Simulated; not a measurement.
# Br2Rb2F8Sc, a composed functional: a self-consistent calculation at fixed positions

Program: an electronic-structure code (development build), plane waves with its own PAW datasets. The cell is a crystal's, with a point defect. It was generated, and needn't be a real material.

## Input

Lengths are in Å, energies in eV and positions fractional. Keys for the starting density, mixing and convergence are left out.

```yaml
crystal:
  lattice:
    - [-0.006664, 6.304259, -0.017608]
    - [6.31713, -0.006664, -0.009085]
    - [3.163501, 3.164822, -5.738874]
  atoms:
    - { symbol: Br, position: [0.473615, 0.969683, 0.009959] }
    - { symbol: Br, position: [0.005499, 0.491665, 0.007049] }
    - { symbol: Rb, position: [0.248855, 0.277624, 0.502301] }
    - { symbol: Rb, position: [0.780892, 0.76494, 0.478264] }
    - { symbol: F, position: [0.752473, 0.254377, 0.773618] }
    - { symbol: F, position: [0.239427, 0.453752, 0.774223] }
    - { symbol: F, position: [0.474564, 0.961439, 0.766398] }
    - { symbol: F, position: [0.958308, 0.75284, 0.787706] }
    - { symbol: F, position: [0.715676, 0.521795, 0.232273] }
    - { symbol: F, position: [0.217137, 0.691656, 0.263168] }
    - { symbol: F, position: [0.064131, 0.255218, 0.207536] }
    - { symbol: F, position: [0.523685, 0.02329, 0.232887] }
    - { symbol: Sc, position: [0.664763, 0.355448, 0.029952] }
kpoints:
  mp_grid: { grid: [3, 3, 3], shift: [0.0, 0.0, 0.5] }
magnetization:
  spin_polarized: false
scf:
  occupations: { method: fermi_dirac, width: 0.0515 }
  lower_state_search: "off"
hamiltonian:
  pseudopotentials: { kind: paw }
  xc: { exchange: r2scan, correlation: pbesol }
basis:
  ecutwfc: 500
```

## Result

- Free energy: -20794.8217 eV per cell, -1599.6017 eV per atom (its zero depends on the PAW datasets)
- Energy extrapolated to zero smearing: -20794.7599 eV per cell
- Valence electrons: 99
- k-points at the start of the run: 14
- Spin: not polarised

Electrons near each atom are the smooth valence density's integral over a sphere (radii in Å: Br 1.40, Rb 1.40, F 0.96, Sc 1.40). The spheres may overlap, only waves up to 11 Å⁻¹ are summed, and the values aren't ionic charges.

| Atom | Electrons |
|---|---|
| Br 1 | 6.92 |
| Br 2 | 7.62 |
| Rb 3 | 7.52 |
| Rb 4 | 7.48 |
| F 5 | 6.79 |
| F 6 | 6.79 |
| F 7 | 6.77 |
| F 8 | 6.78 |
| F 9 | 6.79 |
| F 10 | 6.77 |
| F 11 | 6.82 |
| F 12 | 6.84 |
| Sc 13 | 10.27 |

Long-wave Fourier components of the smooth valence density, as its integral over the cell times exp(-iG·r), in electrons:

| h k l | d, Å | Re | Im |
|---|---|---|---|
| 0 0 1 | 5.725 | 12.3 | -3.12 |
| 0 1 1 | 5.538 | -5.03 | -4.46 |
| 1 0 1 | 5.536 | -4.04 | 9.36 |
| 0 1 0 | 5.524 | -8.68 | -6.98 |
| 1 0 0 | 5.510 | -3.15 | 5.54 |
| 1 -1 0 | 4.467 | -17.5 | -5.14 |
| 1 1 1 | 4.458 | -6.71 | -6.48 |
| 1 1 2 | 3.527 | -13.3 | -2.88 |
| 1 -1 1 | 3.525 | -20.8 | -7.20 |
| 1 -1 -1 | 3.519 | -18.4 | -5.38 |
| 1 1 0 | 3.507 | -14.8 | 2.41 |
| 1 0 2 | 3.273 | 0.27 | 7.51 |
| 0 1 2 | 3.271 | -9.92 | -3.59 |
| 0 1 -1 | 3.263 | -3.72 | -9.42 |

This state isn't known to be the ground state.
